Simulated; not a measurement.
# S8Pt4Cu4, a composed functional: a self-consistent calculation at fixed positions

Program: an electronic-structure code (development build), plane waves with its own PAW datasets. The cell is a known structure type with other elements put in, at an estimated volume. It was generated, and needn't be a real material.

## Input

Lengths are in Å, energies in eV and positions fractional. Keys for the starting density, mixing and convergence are left out.

```yaml
crystal:
  lattice:
    - [6.043807, 0.0, 0.0]
    - [0.0, 6.638428, 0.0]
    - [-0.919791, 0.0, 6.264378]
  atoms:
    - { symbol: S, position: [0.57828, 0.27193, 0.0003] }
    - { symbol: S, position: [0.42172, 0.77193, 0.4997] }
    - { symbol: S, position: [0.42172, 0.72807, 0.9997] }
    - { symbol: S, position: [0.57828, 0.22807, 0.5003] }
    - { symbol: Pt, position: [0.30683, 0.05142, 0.19725] }
    - { symbol: Pt, position: [0.69317, 0.55142, 0.30275] }
    - { symbol: Pt, position: [0.69317, 0.94858, 0.80275] }
    - { symbol: Pt, position: [0.30683, 0.44858, 0.69725] }
    - { symbol: S, position: [0.08924, 0.38443, 0.28228] }
    - { symbol: S, position: [0.91076, 0.88443, 0.21772] }
    - { symbol: S, position: [0.91076, 0.61557, 0.71772] }
    - { symbol: S, position: [0.08924, 0.11557, 0.78228] }
    - { symbol: Cu, position: [0.08809, 0.65574, 0.06171] }
    - { symbol: Cu, position: [0.91191, 0.15574, 0.43829] }
    - { symbol: Cu, position: [0.91191, 0.34426, 0.93829] }
    - { symbol: Cu, position: [0.08809, 0.84426, 0.56171] }
kpoints:
  mp_grid: { grid: [3, 3, 3], shift: [0.0, 0.5, 0.5] }
magnetization:
  spin_polarized: false
scf:
  occupations: { method: methfessel_paxton, width: 0.1859 }
  lower_state_search: "off"
hamiltonian:
  pseudopotentials: { kind: paw }
  xc: { exchange: rpw86, correlation: vwn5 }
total_charge: 2
basis:
  ecutwfc: 420
```

## Result

- Free energy: -85002.6524 eV per cell, -5312.6658 eV per atom (its zero depends on the PAW datasets)
- Energy extrapolated to zero smearing: -85002.6481 eV per cell
- Valence electrons: 194
- k-points at the start of the run: 10
- Spin: not polarised

Electrons near each atom are the smooth valence density's integral over a sphere (radii in Å: S 1.32, Pt 1.40, Cu 1.40). The spheres may overlap, only waves up to 11 Å⁻¹ are summed, and the values aren't ionic charges.

| Atom | Electrons |
|---|---|
| S 1 | 5.27 |
| S 2 | 5.27 |
| S 3 | 5.27 |
| S 4 | 5.27 |
| Pt 5 | 16.70 |
| Pt 6 | 16.70 |
| Pt 7 | 16.70 |
| Pt 8 | 16.70 |
| S 9 | 5.45 |
| S 10 | 5.45 |
| S 11 | 5.45 |
| S 12 | 5.45 |
| Cu 13 | 19.04 |
| Cu 14 | 19.04 |
| Cu 15 | 19.04 |
| Cu 16 | 19.04 |

Long-wave Fourier components of the smooth valence density, as its integral over the cell times exp(-iG·r), in electrons:

| h k l | d, Å | Re | Im |
|---|---|---|---|
| 1 0 0 | 5.980 | 37.2 | 0.00 |
| 0 1 1 | 4.556 | -16.7 | 0.00 |
| 0 1 -1 | 4.556 | -16.7 | 0.00 |
| 1 1 0 | 4.443 | 14.0 | 0.00 |
| 1 -1 0 | 4.443 | -14.0 | 0.00 |
| 1 1 -1 | 3.824 | 0.82 | 0.00 |
| 1 -1 -1 | 3.824 | 0.82 | 0.00 |
| 1 1 1 | 3.452 | -58.0 | 0.00 |
| 1 -1 1 | 3.452 | -58.0 | 0.00 |
| 0 2 0 | 3.319 | 4.70 | 0.00 |
| 0 0 2 | 3.132 | 7.72 | 0.00 |
| 2 0 0 | 2.990 | 3.68 | 0.00 |
| 1 0 -2 | 2.957 | 73.8 | 0.00 |
| 0 2 1 | 2.933 | -34.5 | 0.00 |

This state isn't known to be the ground state.
